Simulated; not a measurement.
# KRu3O8, PBE: a self-consistent calculation at fixed positions

Program: an electronic-structure code (development build), plane waves with its own PAW datasets. The cell is a crystal's, with a point defect. It was generated, and needn't be a real material.

## Input

Lengths are in Å, energies in eV and positions fractional. Keys for the starting density, mixing and convergence are left out.

```yaml
crystal:
  lattice:
    - [0.004436, 0.005898, 3.103288]
    - [4.899405, -4.894559, 1.549341]
    - [4.893562, 4.893153, -1.535361]
  atoms:
    - { symbol: K, position: [0.492475, 0.00361, 0.998725] }
    - { symbol: Ru, position: [0.358451, 0.478632, 0.187849], spin: 2.0 }
    - { symbol: Ru, position: [0.837072, 0.818641, 0.475608], spin: 2.0 }
    - { symbol: Ru, position: [0.660013, 0.513218, 0.819364], spin: 2.0 }
    - { symbol: O, position: [0.201647, 0.951058, 0.349828] }
    - { symbol: O, position: [0.146911, 0.649904, 0.957452] }
    - { symbol: O, position: [0.805303, 0.047587, 0.653066] }
    - { symbol: O, position: [0.840546, 0.348453, 0.046762] }
    - { symbol: O, position: [0.167001, 0.384733, 0.703545] }
    - { symbol: O, position: [0.546324, 0.297501, 0.390129] }
    - { symbol: O, position: [0.845388, 0.617983, 0.296085] }
    - { symbol: O, position: [0.458498, 0.701386, 0.614155] }
kpoints:
  mp_grid: { grid: [6, 3, 3], shift: [0.0, 0.5, 0.0] }
magnetization:
  spin_polarized: true
scf:
  occupations: { method: methfessel_paxton, width: 0.1286 }
hamiltonian:
  pseudopotentials: { kind: paw }
  xc: pbe
basis:
  ecutwfc: 420
```

## Result

- Free energy: -23702.7179 eV per cell, -1975.2265 eV per atom (its zero depends on the PAW datasets)
- Energy extrapolated to zero smearing: -23702.7193 eV per cell
- Valence electrons: 105
- k-points at the start of the run: 28
- Spin: collinear
- Total spin moment of the cell: about 1.8 μB

Electrons near each atom are the smooth valence density's integral over a sphere (radii in Å: K 1.40, Ru 1.40, O 0.95). The spheres may overlap, only waves up to 11 Å⁻¹ are summed, and the values aren't ionic charges. The spin moments are the program's own, from other spheres that don't overlap.

| Atom | Electrons | Spin moment, μB |
|---|---|---|
| K 1 | 7.84 | 0.00 |
| Ru 2 | 15.84 | 0.37 |
| Ru 3 | 15.77 | 0.35 |
| Ru 4 | 15.80 | -0.36 |
| O 5 | 5.57 | 0.03 |
| O 6 | 5.71 | -0.03 |
| O 7 | 5.38 | 0.68 |
| O 8 | 5.72 | 0.02 |
| O 9 | 5.55 | -0.13 |
| O 10 | 5.40 | 0.59 |
| O 11 | 5.79 | -0.05 |
| O 12 | 5.74 | 0.00 |

Long-wave Fourier components of the smooth valence density, as its integral over the cell times exp(-iG·r), in electrons:

| h k l | d, Å | Re | Im |
|---|---|---|---|
| 0 1 0 | 6.926 | -22.1 | 12.0 |
| 0 0 1 | 6.924 | -2.54 | -2.32 |
| 0 1 -1 | 4.897 | -15.6 | -11.1 |
| 0 1 1 | 4.896 | -16.2 | -12.3 |
| 0 2 0 | 3.463 | 17.4 | 8.75 |
| 0 0 2 | 3.462 | -0.11 | 3.69 |
| 0 2 -1 | 3.097 | 11.0 | -8.50 |
| 0 2 1 | 3.097 | 23.6 | -6.11 |
| 0 1 -2 | 3.097 | 25.4 | 7.59 |
| 0 1 2 | 3.096 | 14.4 | 9.40 |
| 1 0 0 | 2.962 | -6.92 | 8.32 |
| 1 1 0 | 2.961 | 3.45 | 7.60 |
| 1 0 -1 | 2.956 | 2.93 | -7.14 |
| 1 1 -1 | 2.955 | -7.96 | -8.24 |

This state isn't known to be the ground state.
